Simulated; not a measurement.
# ErBRh3, a composed functional: a self-consistent calculation at fixed positions

Program: an electronic-structure code (development build), plane waves with its own PAW datasets. The cell matches entry 1511104 of the Crystallography Open Database, at 0.983 times its volume per atom.

## Input

Lengths are in Å, energies in eV and positions fractional. Keys for the starting density, mixing and convergence are left out.

```yaml
crystal:
  lattice:
    - [4.130144, 0.0, 0.0]
    - [0.0, 4.130144, 0.0]
    - [0.0, 0.0, 4.130144]
  atoms:
    - { symbol: Er, position: [0.0, 0.0, 0.0] }
    - { symbol: B, position: [0.5, 0.5, 0.5] }
    - { symbol: Rh, position: [0.0, 0.5, 0.5] }
    - { symbol: Rh, position: [0.5, 0.0, 0.5] }
    - { symbol: Rh, position: [0.5, 0.5, 0.0] }
kpoints:
  mp_grid: { grid: [4, 4, 4], shift: [0.0, 0.0, 0.0] }
magnetization:
  spin_polarized: false
scf:
  occupations: { method: methfessel_paxton, width: 0.0219 }
  lower_state_search: "off"
hamiltonian:
  pseudopotentials: { kind: paw }
  xc: { exchange: { rpbe: 0.36, slater: 0.64 }, correlation: vwn5 }
basis:
  ecutwfc: 420
```

## Result

- Free energy: -31166.2505 eV per cell, -6233.2501 eV per atom (its zero depends on the PAW datasets)
- Energy extrapolated to zero smearing: -31166.2503 eV per cell
- Valence electrons: 76
- k-points at the start of the run: 10
- Spin: not polarised

Electrons near each atom are the smooth valence density's integral over a sphere (radii in Å: Er 1.40, B 1.15, Rh 1.40). The spheres may overlap, only waves up to 11 Å⁻¹ are summed, and the values aren't ionic charges.

| Atom | Electrons |
|---|---|
| Er 1 | 20.19 |
| B 2 | 3.57 |
| Rh 3 | 16.55 |
| Rh 4 | 16.55 |
| Rh 5 | 16.55 |

Long-wave Fourier components of the smooth valence density, as its integral over the cell times exp(-iG·r), in electrons:

| h k l | d, Å | Re | Im |
|---|---|---|---|
| 0 0 1 | 4.130 | 2.10 | 0.00 |
| 0 1 0 | 4.130 | 2.10 | 0.00 |
| 1 0 0 | 4.130 | 2.10 | 0.00 |
| 0 1 1 | 2.921 | 5.10 | 0.00 |
| 0 1 -1 | 2.921 | 5.10 | 0.00 |
| 1 0 1 | 2.921 | 5.10 | 0.00 |
| 1 0 -1 | 2.921 | 5.10 | 0.00 |
| 1 1 0 | 2.921 | 5.10 | 0.00 |
| 1 -1 0 | 2.921 | 5.10 | 0.00 |
| 1 1 1 | 2.385 | 36.7 | 0.00 |
| 1 1 -1 | 2.385 | 36.7 | 0.00 |
| 1 -1 1 | 2.385 | 36.7 | 0.00 |
| 1 -1 -1 | 2.385 | 36.7 | 0.00 |
| 0 0 2 | 2.065 | 32.1 | 0.00 |

This state isn't known to be the ground state.
